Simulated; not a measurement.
# TeTh, PBE with spin-orbit coupling: a self-consistent calculation at fixed positions

Program: an electronic-structure code (development build), plane waves with its own PAW datasets. The cell is a known structure type with other elements put in, at an estimated volume. It was generated, and needn't be a real material.

## Input

Lengths are in Å, energies in eV and positions fractional. Keys for the starting density, mixing and convergence are left out.

```yaml
crystal:
  lattice:
    - [0.0, 3.123087, 3.123087]
    - [3.123087, 0.0, 3.123087]
    - [3.123087, 3.123087, 0.0]
  atoms:
    - { symbol: Te, position: [0.5, 0.5, 0.5] }
    - { symbol: Th, position: [0.0, 0.0, 0.0] }
kpoints:
  mp_grid: { grid: [5, 5, 5], shift: [0.0, 0.0, 0.0] }
magnetization:
  noncollinear: true
  spin_orbit: true
scf:
  occupations: { method: gaussian, width: 0.2924 }
hamiltonian:
  pseudopotentials: { kind: paw_fr }
  xc: pbe
basis:
  ecutwfc: 420
```

## Result

- Free energy: -20291.6146 eV per cell, -10145.8073 eV per atom (its zero depends on the PAW datasets)
- Energy extrapolated to zero smearing: -20291.5712 eV per cell
- Valence electrons: 28
- k-points at the start of the run: 10
- Spin: spinor wavefunctions, with every site's spin moment under 0.01 μB

Electrons near each atom are the smooth valence density's integral over a sphere (radii in Å: Te 1.40, Th 1.40). The spheres may overlap, only waves up to 11 Å⁻¹ are summed, and the values aren't ionic charges.

| Atom | Electrons |
|---|---|
| Te 1 | 14.37 |
| Th 2 | 8.58 |

Long-wave Fourier components of the smooth valence density, as the integral over the cell of the density times exp(-iG·r), in electrons:

| h k l | d, Å | Re | Im |
|---|---|---|---|
| 1 1 1 | 3.606 | -5.60 | 0.00 |
| 0 0 1 | 3.606 | -5.60 | 0.00 |
| 0 1 0 | 3.606 | -5.60 | 0.00 |
| 1 0 0 | 3.606 | -5.60 | 0.00 |
| 0 1 1 | 3.123 | 13.8 | 0.00 |
| 1 0 1 | 3.123 | 13.8 | 0.00 |
| 1 1 0 | 3.123 | 13.8 | 0.00 |
| 1 2 1 | 2.208 | 8.48 | 0.00 |
| 2 1 1 | 2.208 | 8.48 | 0.00 |
| 1 1 2 | 2.208 | 8.48 | 0.00 |
| 1 -1 0 | 2.208 | 8.48 | 0.00 |
| 0 1 -1 | 2.208 | 8.48 | 0.00 |
| 1 0 -1 | 2.208 | 8.48 | 0.00 |
| 0 2 1 | 1.883 | -4.68 | 0.00 |

This state isn't known to be the ground state.
